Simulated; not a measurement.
# Ba2O6NaOs, r2SCAN: a self-consistent calculation at fixed positions

Program: an electronic-structure code (development build), plane waves with its own PAW datasets. The cell is strained, with displaced atoms. It was generated, and needn't be a real material.

## Input

Lengths are in Å, energies in eV and positions fractional. Keys for the starting density, mixing and convergence are left out.

```yaml
crystal:
  lattice:
    - [-0.089004, 4.234628, 4.273253]
    - [4.131474, -0.04072, 4.224969]
    - [4.190955, 4.245824, -0.1002]
  atoms:
    - { symbol: Ba, position: [0.264527, 0.258381, 0.249464] }
    - { symbol: Ba, position: [0.750176, 0.745507, 0.747522] }
    - { symbol: O, position: [0.783988, 0.22015, 0.220639] }
    - { symbol: O, position: [0.248027, 0.76063, 0.221983] }
    - { symbol: O, position: [0.218585, 0.785805, 0.766678] }
    - { symbol: O, position: [0.771902, 0.20949, 0.787388] }
    - { symbol: O, position: [0.229367, 0.219918, 0.79453] }
    - { symbol: O, position: [0.777128, 0.785801, 0.21672] }
    - { symbol: Na, position: [0.504652, 0.493351, 0.507526] }
    - { symbol: Os, position: [0.000748, 0.988984, 0.011084] }
kpoints:
  mp_grid: { grid: [4, 4, 4], shift: [0.5, 0.5, 0.5] }
magnetization:
  spin_polarized: false
scf:
  occupations: { method: fermi_dirac, width: 0.0884 }
  lower_state_search: "off"
hamiltonian:
  pseudopotentials: { kind: paw }
  xc: r2scan
basis:
  ecutwfc: 500
```

## Result

- Free energy: -28232.6045 eV per cell, -2823.2605 eV per atom (its zero depends on the PAW datasets)
- Energy extrapolated to zero smearing: -28232.5324 eV per cell
- Valence electrons: 81
- k-points at the start of the run: 32
- Spin: not polarised

Electrons near each atom are the smooth valence density's integral over a sphere (radii in Å: Ba 1.40, O 0.95, Na 1.40, Os 1.40). The spheres may overlap, only waves up to 11 Å⁻¹ are summed, and the values aren't ionic charges.

| Atom | Electrons |
|---|---|
| Ba 1 | 7.30 |
| Ba 2 | 7.30 |
| O 3 | 5.72 |
| O 4 | 5.67 |
| O 5 | 5.70 |
| O 6 | 5.69 |
| O 7 | 5.66 |
| O 8 | 5.74 |
| Na 9 | 8.47 |
| Os 10 | 15.94 |

Long-wave Fourier components of the smooth valence density, as the integral over the cell of the density times exp(-iG·r), in electrons:

| h k l | d, Å | Re | Im |
|---|---|---|---|
| 0 0 1 | 4.978 | 11.0 | -0.52 |
| 1 0 0 | 4.961 | 8.68 | 0.02 |
| 0 1 0 | 4.886 | 10.2 | 0.56 |
| 1 1 1 | 4.824 | 9.65 | 0.04 |
| 1 1 0 | 4.297 | 19.2 | 1.91 |
| 1 0 1 | 4.260 | 18.8 | -0.33 |
| 0 1 1 | 4.204 | 19.2 | -0.11 |
| 1 0 -1 | 3.059 | 14.7 | 0.29 |
| 0 1 -1 | 3.044 | 14.8 | -0.07 |
| 2 1 1 | 3.007 | 13.6 | 0.26 |
| 1 -1 0 | 3.003 | 14.2 | -0.08 |
| 1 1 2 | 2.981 | 13.7 | -2.67 |
| 1 2 1 | 2.954 | 13.8 | 1.90 |
| 1 1 -1 | 2.616 | -0.36 | 0.76 |

This state isn't known to be the ground state.
